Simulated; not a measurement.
# Rh4O8Ag2, a composed functional: a self-consistent calculation at fixed positions

Program: an electronic-structure code (development build), plane waves with its own PAW datasets. The cell is a known structure type with other elements put in, at an estimated volume. It was generated, and needn't be a real material.

## Input

Lengths are in Å, energies in eV and positions fractional. Keys for the starting density, mixing and convergence are left out.

```yaml
crystal:
  lattice:
    - [0.0, 4.398824, 4.398824]
    - [4.398824, 0.0, 4.398824]
    - [4.398824, 4.398824, 0.0]
  atoms:
    - { symbol: Rh, position: [0.625, 0.625, 0.625] }
    - { symbol: Rh, position: [0.125, 0.625, 0.625] }
    - { symbol: Rh, position: [0.625, 0.625, 0.125] }
    - { symbol: Rh, position: [0.625, 0.125, 0.625] }
    - { symbol: O, position: [0.38, 0.38, 0.38] }
    - { symbol: O, position: [0.39, 0.87, 0.87] }
    - { symbol: O, position: [0.38, 0.38, 0.86] }
    - { symbol: O, position: [0.87, 0.39, 0.87] }
    - { symbol: O, position: [0.86, 0.38, 0.38] }
    - { symbol: O, position: [0.87, 0.87, 0.87] }
    - { symbol: O, position: [0.38, 0.86, 0.38] }
    - { symbol: O, position: [0.87, 0.87, 0.39] }
    - { symbol: Ag, position: [0.0, 0.0, 0.0] }
    - { symbol: Ag, position: [0.25, 0.25, 0.25] }
kpoints:
  mp_grid: { grid: [4, 4, 4], shift: [0.0, 0.0, 0.0] }
magnetization:
  spin_polarized: false
scf:
  occupations: { method: gaussian, width: 0.0594 }
  lower_state_search: "off"
hamiltonian:
  pseudopotentials: { kind: paw }
  xc: { exchange: { rpw86: 0.57, slater: 0.43 }, correlation: pbesol }
basis:
  ecutwfc: 420
```

## Result

- Free energy: -45028.5366 eV per cell, -3216.3240 eV per atom (its zero depends on the PAW datasets)
- Energy extrapolated to zero smearing: -45028.5162 eV per cell
- Valence electrons: 154
- k-points at the start of the run: 8
- Spin: not polarised

Electrons near each atom are the smooth valence density's integral over a sphere (radii in Å: Rh 1.40, O 0.95, Ag 1.40). The spheres may overlap, only waves up to 11 Å⁻¹ are summed, and the values aren't ionic charges.

| Atom | Electrons |
|---|---|
| Rh 1 | 16.17 |
| Rh 2 | 16.17 |
| Rh 3 | 16.17 |
| Rh 4 | 16.17 |
| O 5 | 5.58 |
| O 6 | 5.58 |
| O 7 | 5.58 |
| O 8 | 5.58 |
| O 9 | 5.58 |
| O 10 | 5.58 |
| O 11 | 5.58 |
| O 12 | 5.58 |
| Ag 13 | 18.62 |
| Ag 14 | 18.62 |

Long-wave Fourier components of the smooth valence density, as its integral over the cell times exp(-iG·r), in electrons:

| h k l | d, Å | Re | Im |
|---|---|---|---|
| 0 0 1 | 5.079 | -5.23 | 5.23 |
| 0 1 0 | 5.079 | -5.23 | 5.23 |
| 1 0 0 | 5.079 | -5.23 | 5.23 |
| 1 1 1 | 5.079 | -5.23 | -5.23 |
| 0 1 -1 | 3.110 | 25.9 | 0.00 |
| 1 0 -1 | 3.110 | 25.9 | 0.00 |
| 1 1 2 | 3.110 | 25.9 | 0.00 |
| 1 2 1 | 3.110 | 25.9 | 0.00 |
| 1 -1 0 | 3.110 | 25.9 | 0.00 |
| 2 1 1 | 3.110 | 25.9 | 0.00 |
| 0 1 2 | 2.653 | 24.4 | 24.4 |
| 0 2 1 | 2.653 | 24.4 | 24.4 |
| 1 0 2 | 2.653 | 24.4 | 24.4 |
| 1 1 -1 | 2.653 | 24.4 | -24.4 |

This state isn't known to be the ground state.
